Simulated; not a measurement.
# O2Sb4Ba4Mn4, PBE +U: a self-consistent calculation at fixed positions

Program: an electronic-structure code (development build), plane waves with its own PAW datasets. The cell is a slab in vacuum. It was generated, and needn't be a real material.

## Input

Lengths are in Å, energies in eV and positions fractional. Keys for the starting density, mixing and convergence are left out.

```yaml
crystal:
  lattice:
    - [4.689884, 0.0, 0.0]
    - [-2.345481, -4.045714, 0.0]
    - [0.0, 0.0, 29.018205]
  atoms:
    - { symbol: O, position: [0.652033, 0.370199, 0.476263] }
    - { symbol: O, position: [0.330653, 0.681792, 0.132879] }
    - { symbol: Sb, position: [0.674212, 0.362345, 0.226618] }
    - { symbol: Sb, position: [0.292195, 0.706375, 0.570523] }
    - { symbol: Sb, position: [0.65837, 0.327085, 0.038225] }
    - { symbol: Sb, position: [0.332158, 0.705327, 0.378678] }
    - { symbol: Ba, position: [0.994354, 0.015406, 0.136499] }
    - { symbol: Ba, position: [0.001243, 0.006884, 0.477656] }
    - { symbol: Ba, position: [0.967813, 0.008471, 0.646403] }
    - { symbol: Ba, position: [0.020559, 0.02382, 0.304338] }
    - { symbol: Mn, position: [0.670381, 0.384467, 0.410579] }
    - { symbol: Mn, position: [0.305447, 0.677396, 0.061584] }
    - { symbol: Mn, position: [0.654467, 0.370123, 0.54602] }
    - { symbol: Mn, position: [0.330211, 0.692389, 0.200477] }
kpoints:
  mp_grid: { grid: [5, 5, 1], shift: [0.0, 0.5, 0.0] }
magnetization:
  spin_polarized: false
scf:
  occupations: { method: fermi_dirac }
  lower_state_search: "off"
hamiltonian:
  pseudopotentials: { kind: paw }
  xc: pbe
  hubbard:
    projectors: all-electron-ortho-atomic
    sites: [{ species: Mn, l: d, u_eff: 1.15 }]
basis:
  ecutwfc: 420
```

## Result

- Free energy: -66461.1267 eV per cell, -4747.2233 eV per atom (its zero depends on the PAW datasets)
- Energy extrapolated to zero smearing: -66460.7219 eV per cell
- Valence electrons: 172
- k-points at the start of the run: 13
- Spin: not polarised

Electrons near each atom are the smooth valence density's integral over a sphere (radii in Å: O 0.95, Sb 1.40, Ba 1.40, Mn 1.40). The spheres may overlap, only waves up to 11 Å⁻¹ are summed, and the values aren't ionic charges.

| Atom | Electrons |
|---|---|
| O 1 | 5.63 |
| O 2 | 5.60 |
| Sb 3 | 13.15 |
| Sb 4 | 13.16 |
| Sb 5 | 13.04 |
| Sb 6 | 13.12 |
| Ba 7 | 7.41 |
| Ba 8 | 7.42 |
| Ba 9 | 7.34 |
| Ba 10 | 7.37 |
| Mn 11 | 14.40 |
| Mn 12 | 14.20 |
| Mn 13 | 14.31 |
| Mn 14 | 14.37 |

Eigenvalues of the Hubbard occupation matrices (for one spin):

- Mn 11 3d: 0.41 0.47 0.50 0.79 0.81
- Mn 12 3d: 0.31 0.58 0.58 0.73 0.75
- Mn 13 3d: 0.39 0.51 0.57 0.77 0.78
- Mn 14 3d: 0.43 0.47 0.50 0.78 0.79

Long-wave Fourier components of the smooth valence density, as its integral over the cell times exp(-iG·r), in electrons:

| h k l | d, Å | Re | Im |
|---|---|---|---|
| 0 0 1 | 29.018 | -30.6 | -61.4 |
| 0 0 2 | 14.509 | 29.3 | -35.3 |
| 0 0 3 | 9.673 | -12.8 | -7.74 |
| 0 0 4 | 7.255 | -2.65 | -11.1 |
| 0 0 5 | 5.804 | 29.2 | -10.2 |
| 0 0 6 | 4.836 | -19.0 | -45.9 |
| 0 0 7 | 4.146 | -10.8 | 3.34 |
| 1 -1 0 | 4.058 | -31.2 | -10.5 |
| 1 0 0 | 4.057 | -26.3 | -2.36 |
| 0 1 0 | 4.046 | -29.7 | 7.55 |
| 1 -1 1 | 4.019 | -2.99 | 32.4 |
| 1 -1 -1 | 4.019 | -6.46 | 3.13 |
| 1 0 1 | 4.018 | -5.22 | 0.96 |
| 1 0 -1 | 4.018 | 6.32 | -26.5 |

This state isn't known to be the ground state.
